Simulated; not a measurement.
# Ta2O6Cd2, LDA: a self-consistent calculation at fixed positions

Program: an electronic-structure code (development build), plane waves with its own PAW datasets. The cell is a known structure type with other elements put in, at an estimated volume, with no exact symmetry. It was generated, and needn't be a real material.

## Input

Lengths are in Å, energies in eV and positions fractional. Keys for the starting density, mixing and convergence are left out.

```yaml
crystal:
  lattice:
    - [5.44549895, -0.11518935, 0.10104697]
    - [-2.82250685, 4.91453043, -0.02266173]
    - [0.15007462, -3.21134604, 4.64645244]
  atoms:
    - { symbol: Ta, position: [0.004522, 0.998475, 0.989758] }
    - { symbol: Ta, position: [0.499189, 0.997545, 0.496435] }
    - { symbol: O, position: [0.812641, 0.512291, 0.758227] }
    - { symbol: O, position: [0.240061, 0.052209, 0.744905] }
    - { symbol: O, position: [0.702399, 0.944633, 0.754872] }
    - { symbol: O, position: [0.744004, 0.943035, 0.249775] }
    - { symbol: O, position: [0.206108, 0.512471, 0.251195] }
    - { symbol: O, position: [0.308454, 0.058321, 0.2596] }
    - { symbol: Cd, position: [0.253757, 0.500631, 0.745163] }
    - { symbol: Cd, position: [0.743732, 0.493422, 0.241485] }
kpoints:
  mp_grid: { grid: [4, 5, 4], shift: [0.0, 0.5, 0.0] }
magnetization:
  spin_polarized: false
scf:
  occupations: { method: fermi_dirac, width: 0.0339 }
  lower_state_search: "off"
hamiltonian:
  pseudopotentials: { kind: paw }
  xc: lda
basis:
  ecutwfc: 420
```

## Result

- Free energy: -38937.3859 eV per cell, -3893.7386 eV per atom (its zero depends on the PAW datasets)
- Energy extrapolated to zero smearing: -38937.3778 eV per cell
- Valence electrons: 102
- k-points at the start of the run: 42
- Spin: not polarised

Electrons near each atom are the smooth valence density's integral over a sphere (radii in Å: Ta 1.40, O 0.95, Cd 1.40). The spheres may overlap, only waves up to 11 Å⁻¹ are summed, and the values aren't ionic charges.

| Atom | Electrons |
|---|---|
| Ta 1 | 12.00 |
| Ta 2 | 11.97 |
| O 3 | 5.70 |
| O 4 | 5.82 |
| O 5 | 5.70 |
| O 6 | 5.77 |
| O 7 | 5.70 |
| O 8 | 5.69 |
| Cd 9 | 18.57 |
| Cd 10 | 18.57 |

Long-wave Fourier components of the smooth valence density, as its integral over the cell times exp(-iG·r), in electrons:

| h k l | d, Å | Re | Im |
|---|---|---|---|
| 0 0 1 | 4.662 | 0.28 | 0.38 |
| 0 1 -1 | 4.567 | -0.05 | -0.29 |
| 1 -1 0 | 4.531 | 0.74 | -0.19 |
| 1 0 0 | 4.474 | -0.89 | -0.38 |
| 1 -1 1 | 4.026 | -5.61 | 0.47 |
| 0 1 0 | 4.011 | -5.51 | 0.50 |
| 1 0 -1 | 3.814 | -5.44 | -0.38 |
| 1 0 1 | 2.849 | 30.5 | 3.66 |
| 1 -2 1 | 2.834 | 28.4 | 0.59 |
| 0 1 -2 | 2.820 | 30.1 | -3.29 |
| 1 -1 -1 | 2.798 | 29.7 | -2.56 |
| 1 1 -1 | 2.731 | 27.4 | -0.39 |
| 2 -1 0 | 2.720 | 27.3 | -0.94 |
| 1 -1 2 | 2.449 | -0.79 | -0.08 |

This state isn't known to be the ground state.
